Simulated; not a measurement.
# H6Al2, PBE: a self-consistent calculation at fixed positions

Program: an electronic-structure code (development build), plane waves with its own PAW datasets. The cell is a crystal's, with a point defect. It was generated, and needn't be a real material.

## Input

Lengths are in Å, energies in eV and positions fractional. Keys for the starting density, mixing and convergence are left out.

```yaml
crystal:
  lattice:
    - [2.078186, 3.839199, -0.006029]
    - [-2.330482, 3.984862, 0.013581]
    - [0.066729, -2.604158, 3.785774]
  atoms:
    - { symbol: H, position: [0.998772, 0.997389, 0.013234] }
    - { symbol: Al, position: [0.503834, 0.467535, 0.461539] }
    - { symbol: H, position: [0.859191, 0.636685, 0.741923] }
    - { symbol: H, position: [0.286334, 0.902413, 0.746375] }
    - { symbol: H, position: [0.591958, 0.258199, 0.736359] }
    - { symbol: H, position: [0.126951, 0.368098, 0.25306] }
    - { symbol: H, position: [0.760377, 0.119227, 0.224735] }
    - { symbol: Al, position: [0.382948, 0.73503, 0.270955] }
kpoints:
  mp_grid: { grid: [5, 5, 5], shift: [0.0, 0.0, 0.5] }
magnetization:
  spin_polarized: false
scf:
  occupations: { method: fermi_dirac }
  lower_state_search: "off"
hamiltonian:
  pseudopotentials: { kind: paw }
  xc: pbe
basis:
  ecutwfc: 420
```

## Result

- Free energy: -1156.8969 eV per cell, -144.6121 eV per atom (its zero depends on the PAW datasets)
- Energy extrapolated to zero smearing: -1156.8797 eV per cell
- Valence electrons: 12
- k-points at the start of the run: 63
- Spin: not polarised

Electrons near each atom are the smooth valence density's integral over a sphere (radii in Å: H 0.66, Al 1.40). The spheres may overlap, only waves up to 11 Å⁻¹ are summed, and the values aren't ionic charges.

| Atom | Electrons |
|---|---|
| H 1 | 0.57 |
| Al 2 | 3.25 |
| H 3 | 0.63 |
| H 4 | 0.60 |
| H 5 | 0.63 |
| H 6 | 0.64 |
| H 7 | 0.66 |
| Al 8 | 2.43 |

Long-wave Fourier components of the smooth valence density, as the integral over the cell of the density times exp(-iG·r), in electrons:

| h k l | d, Å | Re | Im |
|---|---|---|---|
| 0 0 1 | 3.788 | -0.51 | -0.49 |
| 0 1 0 | 3.738 | -0.35 | -0.12 |
| 1 1 -1 | 3.692 | -0.38 | 0.85 |
| 1 0 0 | 3.539 | -0.52 | -0.08 |
| 0 1 -1 | 3.228 | 2.25 | -0.35 |
| 1 1 0 | 3.221 | 1.65 | 0.15 |
| 1 0 -1 | 3.129 | 1.80 | 0.47 |
| 0 1 1 | 2.315 | -0.33 | -0.02 |
| 1 2 -1 | 2.308 | -0.95 | -0.37 |
| 1 1 -2 | 2.296 | 0.49 | -0.17 |
| 1 0 1 | 2.253 | 0.43 | -0.68 |
| 1 -1 0 | 2.201 | -0.33 | -0.48 |
| 2 1 -1 | 2.180 | -0.92 | 0.66 |
| 1 2 0 | 1.976 | 2.28 | -0.46 |

This state isn't known to be the ground state.
